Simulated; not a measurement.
# La6S8, PBE: a self-consistent calculation at fixed positions

Program: an electronic-structure code (development build), plane waves with its own PAW datasets. The cell matches entry 1539565 of the Crystallography Open Database, at 1.011 times its volume per atom.

## Input

Lengths are in Å, energies in eV and positions fractional. Keys for the starting density, mixing and convergence are left out.

```yaml
crystal:
  lattice:
    - [-4.381266, 4.381266, 4.381266]
    - [4.381266, -4.381266, 4.381266]
    - [4.381266, 4.381266, -4.381266]
  atoms:
    - { symbol: La, position: [0.25, 0.625, 0.375] }
    - { symbol: La, position: [0.375, 0.25, 0.625] }
    - { symbol: La, position: [0.75, 0.875, 0.125] }
    - { symbol: La, position: [0.125, 0.75, 0.875] }
    - { symbol: La, position: [0.625, 0.375, 0.25] }
    - { symbol: La, position: [0.875, 0.125, 0.75] }
    - { symbol: S, position: [0.15, 0.15, 0.15] }
    - { symbol: S, position: [0.85, 0.5, 0.0] }
    - { symbol: S, position: [0.5, 0.0, 0.35] }
    - { symbol: S, position: [0.0, 0.85, 0.5] }
    - { symbol: S, position: [0.35, 0.5, 0.0] }
    - { symbol: S, position: [0.65, 0.65, 0.65] }
    - { symbol: S, position: [0.0, 0.35, 0.5] }
    - { symbol: S, position: [0.5, 0.0, 0.85] }
kpoints:
  mp_grid: { grid: [3, 3, 3], shift: [0.0, 0.0, 0.0] }
magnetization:
  spin_polarized: false
scf:
  occupations: { method: fermi_dirac }
  lower_state_search: "off"
hamiltonian:
  pseudopotentials: { kind: paw }
  xc: pbe
basis:
  ecutwfc: 420
```

## Result

- Free energy: -44747.6948 eV per cell, -3196.2639 eV per atom (its zero depends on the PAW datasets)
- Energy extrapolated to zero smearing: -44747.5346 eV per cell
- Valence electrons: 114
- k-points at the start of the run: 4
- Spin: not polarised

Electrons near each atom are the smooth valence density's integral over a sphere (radii in Å: La 1.40, S 1.32). The spheres may overlap, only waves up to 11 Å⁻¹ are summed, and the values aren't ionic charges.

| Atom | Electrons |
|---|---|
| La 1 | 8.18 |
| La 2 | 8.18 |
| La 3 | 8.18 |
| La 4 | 8.18 |
| La 5 | 8.18 |
| La 6 | 8.18 |
| S 7 | 5.38 |
| S 8 | 5.38 |
| S 9 | 5.38 |
| S 10 | 5.38 |
| S 11 | 5.38 |
| S 12 | 5.38 |
| S 13 | 5.38 |
| S 14 | 5.38 |

Long-wave Fourier components of the smooth valence density, as its integral over the cell times exp(-iG·r), in electrons:

| h k l | d, Å | Re | Im |
|---|---|---|---|
| 1 0 1 | 3.577 | 1.36 | 8.08 |
| 0 1 1 | 3.577 | 1.36 | 8.08 |
| 0 1 -2 | 3.577 | 1.36 | 8.08 |
| 0 2 -1 | 3.577 | -1.36 | 8.08 |
| 1 0 -2 | 3.577 | -1.36 | -8.08 |
| 1 1 0 | 3.577 | 1.36 | 8.08 |
| 1 1 -2 | 3.577 | -1.36 | -8.08 |
| 1 -2 0 | 3.577 | 1.36 | 8.08 |
| 2 0 -1 | 3.577 | 1.36 | -8.08 |
| 1 -2 1 | 3.577 | -1.36 | -8.08 |
| 2 -1 0 | 3.577 | -1.36 | 8.08 |
| 2 -1 -1 | 3.577 | -1.36 | 8.08 |
| 0 0 2 | 3.098 | -0.55 | 0.00 |
| 0 2 0 | 3.098 | -0.55 | 0.00 |

This state isn't known to be the ground state.
